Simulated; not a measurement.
# PbS, r2SCAN: a self-consistent calculation at fixed positions

Program: an electronic-structure code (development build), plane waves with its own PAW datasets. The cell is a known structure type with other elements put in, at an estimated volume. It was generated, and needn't be a real material.

## Input

Lengths are in Å, energies in eV and positions fractional. Keys for the starting density, mixing and convergence are left out.

```yaml
crystal:
  lattice:
    - [0.0, 2.949447, 2.949447]
    - [2.949447, 0.0, 2.949447]
    - [2.949447, 2.949447, 0.0]
  atoms:
    - { symbol: Pb, position: [0.0, 0.0, 0.0] }
    - { symbol: S, position: [0.5, 0.5, 0.5] }
kpoints:
  mp_grid: { grid: [5, 5, 5], shift: [0.0, 0.0, 0.0] }
magnetization:
  spin_polarized: false
scf:
  occupations: { method: methfessel_paxton, width: 0.0229 }
  lower_state_search: "off"
hamiltonian:
  pseudopotentials: { kind: paw }
  xc: r2scan
basis:
  ecutwfc: 500
```

## Result

- Free energy: -12827.9980 eV per cell, -6413.9990 eV per atom (its zero depends on the PAW datasets)
- Energy extrapolated to zero smearing: -12827.9980 eV per cell
- Valence electrons: 20
- k-points at the start of the run: 10
- Spin: not polarised

Electrons near each atom are the smooth valence density's integral over a sphere (radii in Å: Pb 1.40, S 1.32). The spheres may overlap, only waves up to 11 Å⁻¹ are summed, and the values aren't ionic charges.

| Atom | Electrons |
|---|---|
| Pb 1 | 11.86 |
| S 2 | 5.29 |

Long-wave Fourier components of the smooth valence density, as its integral over the cell times exp(-iG·r), in electrons:

| h k l | d, Å | Re | Im |
|---|---|---|---|
| 0 0 1 | 3.406 | 5.15 | 0.00 |
| 0 1 0 | 3.406 | 5.15 | 0.00 |
| 1 0 0 | 3.406 | 5.15 | 0.00 |
| 1 1 1 | 3.406 | 5.15 | 0.00 |
| 0 1 1 | 2.949 | 9.93 | 0.00 |
| 1 0 1 | 2.949 | 9.93 | 0.00 |
| 1 1 0 | 2.949 | 9.93 | 0.00 |
| 0 1 -1 | 2.086 | 5.56 | 0.00 |
| 1 0 -1 | 2.086 | 5.56 | 0.00 |
| 1 1 2 | 2.086 | 5.56 | 0.00 |
| 1 2 1 | 2.086 | 5.56 | 0.00 |
| 1 -1 0 | 2.086 | 5.56 | 0.00 |
| 2 1 1 | 2.086 | 5.56 | 0.00 |
| 0 1 2 | 1.779 | 3.10 | 0.00 |

This state isn't known to be the ground state.
